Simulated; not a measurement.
# HfGe6Fe6, r2SCAN: a self-consistent calculation at fixed positions

Program: an electronic-structure code (development build), plane waves with its own PAW datasets. The cell matches entry 1008889 of the Crystallography Open Database, at 1.036 times its volume per atom.

## Input

Lengths are in Å, energies in eV and positions fractional. Keys for the starting density, mixing and convergence are left out.

```yaml
crystal:
  lattice:
    - [5.085359, 0.0, 0.0]
    - [-2.542679, 4.404052, 0.0]
    - [0.0, 0.0, 8.111172]
  atoms:
    - { symbol: Hf, position: [0.0, 0.0, 0.0] }
    - { symbol: Ge, position: [0.3333, 0.6667, 0.5] }
    - { symbol: Ge, position: [0.6666, 0.3333, 0.5] }
    - { symbol: Ge, position: [0.3333, 0.6667, 0.0] }
    - { symbol: Ge, position: [0.6666, 0.3333, 0.0] }
    - { symbol: Ge, position: [0.0, 0.0, 0.341] }
    - { symbol: Ge, position: [0.0, 0.0, 0.659] }
    - { symbol: Fe, position: [0.5, 0.0, 0.248] }
    - { symbol: Fe, position: [0.5, 0.5, 0.248] }
    - { symbol: Fe, position: [0.0, 0.5, 0.248] }
    - { symbol: Fe, position: [0.0, 0.5, 0.752] }
    - { symbol: Fe, position: [0.5, 0.5, 0.752] }
    - { symbol: Fe, position: [0.5, 0.0, 0.752] }
kpoints:
  mp_grid: { grid: [4, 4, 3], shift: [0.0, 0.0, 0.5] }
magnetization:
  spin_polarized: false
scf:
  occupations: { method: gaussian, width: 0.0642 }
  lower_state_search: "off"
hamiltonian:
  pseudopotentials: { kind: paw }
  xc: r2scan
basis:
  ecutwfc: 500
```

## Result

- Free energy: -68463.3366 eV per cell, -5266.4105 eV per atom (its zero depends on the PAW datasets)
- Energy extrapolated to zero smearing: -68463.3073 eV per cell
- Valence electrons: 206
- k-points at the start of the run: 14
- Spin: not polarised

Electrons near each atom are the smooth valence density's integral over a sphere (radii in Å: Hf 1.40, Ge 1.40, Fe 1.40). The spheres may overlap, only waves up to 11 Å⁻¹ are summed, and the values aren't ionic charges.

| Atom | Electrons |
|---|---|
| Hf 1 | 23.81 |
| Ge 2 | 13.18 |
| Ge 3 | 13.18 |
| Ge 4 | 13.34 |
| Ge 5 | 13.34 |
| Ge 6 | 13.08 |
| Ge 7 | 13.08 |
| Fe 8 | 16.06 |
| Fe 9 | 16.06 |
| Fe 10 | 16.06 |
| Fe 11 | 16.06 |
| Fe 12 | 16.06 |
| Fe 13 | 16.06 |

Long-wave Fourier components of the smooth valence density, as its integral over the cell times exp(-iG·r), in electrons:

| h k l | d, Å | Re | Im |
|---|---|---|---|
| 0 0 1 | 8.111 | 11.2 | 0.00 |
| 0 1 0 | 4.404 | -6.08 | 0.00 |
| 1 0 0 | 4.404 | -6.10 | -0.01 |
| 1 -1 0 | 4.404 | -6.10 | -0.01 |
| 0 0 2 | 4.056 | -23.5 | 0.00 |
| 0 1 1 | 3.870 | 7.74 | 0.00 |
| 0 1 -1 | 3.870 | 7.74 | 0.00 |
| 1 0 1 | 3.870 | 7.74 | 0.00 |
| 1 0 -1 | 3.870 | 7.74 | 0.00 |
| 1 -1 1 | 3.870 | 7.74 | 0.00 |
| 1 -1 -1 | 3.870 | 7.74 | 0.00 |
| 0 1 2 | 2.983 | 12.9 | 0.00 |
| 0 1 -2 | 2.983 | 12.9 | 0.00 |
| 1 0 2 | 2.983 | 12.9 | -0.01 |

This state isn't known to be the ground state.
